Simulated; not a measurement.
# P2Tl2O8, r2SCAN: a self-consistent calculation at fixed positions

Program: an electronic-structure code (development build), plane waves with its own PAW datasets. The cell is strained, with displaced atoms. It was generated, and needn't be a real material.

## Input

Lengths are in Å, energies in eV and positions fractional. Keys for the starting density, mixing and convergence are left out.

```yaml
crystal:
  lattice:
    - [2.552509, 3.808909, 0.063404]
    - [2.59095, -3.8348, 0.016923]
    - [-0.105281, -0.041032, -6.910809]
  atoms:
    - { symbol: P, position: [0.375698, 0.619381, 0.754595] }
    - { symbol: P, position: [0.607687, 0.356425, 0.258436] }
    - { symbol: Tl, position: [0.010646, 0.012428, 0.982883] }
    - { symbol: Tl, position: [0.98698, 0.008368, 0.48045] }
    - { symbol: O, position: [0.695407, 0.750082, 0.752668] }
    - { symbol: O, position: [0.276908, 0.240822, 0.238693] }
    - { symbol: O, position: [0.730779, 0.687571, 0.255864] }
    - { symbol: O, position: [0.214112, 0.254051, 0.749333] }
    - { symbol: O, position: [0.234382, 0.739382, 0.938471] }
    - { symbol: O, position: [0.768054, 0.229914, 0.45542] }
    - { symbol: O, position: [0.72465, 0.264426, 0.072214] }
    - { symbol: O, position: [0.272734, 0.753654, 0.594079] }
kpoints:
  mp_grid: { grid: [4, 4, 3], shift: [0.5, 0.0, 0.5] }
magnetization:
  spin_polarized: false
scf:
  occupations: { method: fermi_dirac, width: 0.0201 }
  lower_state_search: "off"
hamiltonian:
  pseudopotentials: { kind: paw }
  xc: r2scan
basis:
  ecutwfc: 500
```

## Result

- Free energy: -28976.7637 eV per cell, -2414.7303 eV per atom (its zero depends on the PAW datasets)
- Energy extrapolated to zero smearing: -28976.7637 eV per cell
- Valence electrons: 84
- k-points at the start of the run: 24
- Spin: not polarised

Electrons near each atom are the smooth valence density's integral over a sphere (radii in Å: P 1.39, Tl 1.40, O 0.95). The spheres may overlap, only waves up to 11 Å⁻¹ are summed, and the values aren't ionic charges.

| Atom | Electrons |
|---|---|
| P 1 | 10.94 |
| P 2 | 10.48 |
| Tl 3 | 11.67 |
| Tl 4 | 12.14 |
| O 5 | 6.19 |
| O 6 | 6.15 |
| O 7 | 6.10 |
| O 8 | 6.01 |
| O 9 | 5.94 |
| O 10 | 6.04 |
| O 11 | 5.95 |
| O 12 | 6.07 |

Long-wave Fourier components of the smooth valence density, as the integral over the cell of the density times exp(-iG·r), in electrons:

| h k l | d, Å | Re | Im |
|---|---|---|---|
| 0 0 1 | 6.908 | 0.44 | 1.17 |
| 0 1 0 | 4.287 | 12.6 | -1.65 |
| 1 0 0 | 4.246 | 11.4 | -0.23 |
| 1 -1 0 | 3.821 | 16.1 | 2.11 |
| 0 1 -1 | 3.674 | 10.5 | -0.89 |
| 1 0 -1 | 3.671 | -11.7 | -3.42 |
| 0 1 1 | 3.612 | -13.0 | 1.34 |
| 1 0 1 | 3.566 | 11.0 | -1.67 |
| 0 0 2 | 3.454 | 4.26 | 1.17 |
| 1 -1 -1 | 3.361 | 9.33 | -2.28 |
| 1 -1 1 | 3.327 | -9.05 | -4.95 |
| 1 0 -2 | 2.723 | 16.7 | -2.64 |
| 0 1 -2 | 2.715 | 16.2 | -4.79 |
| 0 1 2 | 2.665 | 13.9 | 0.90 |

This state isn't known to be the ground state.
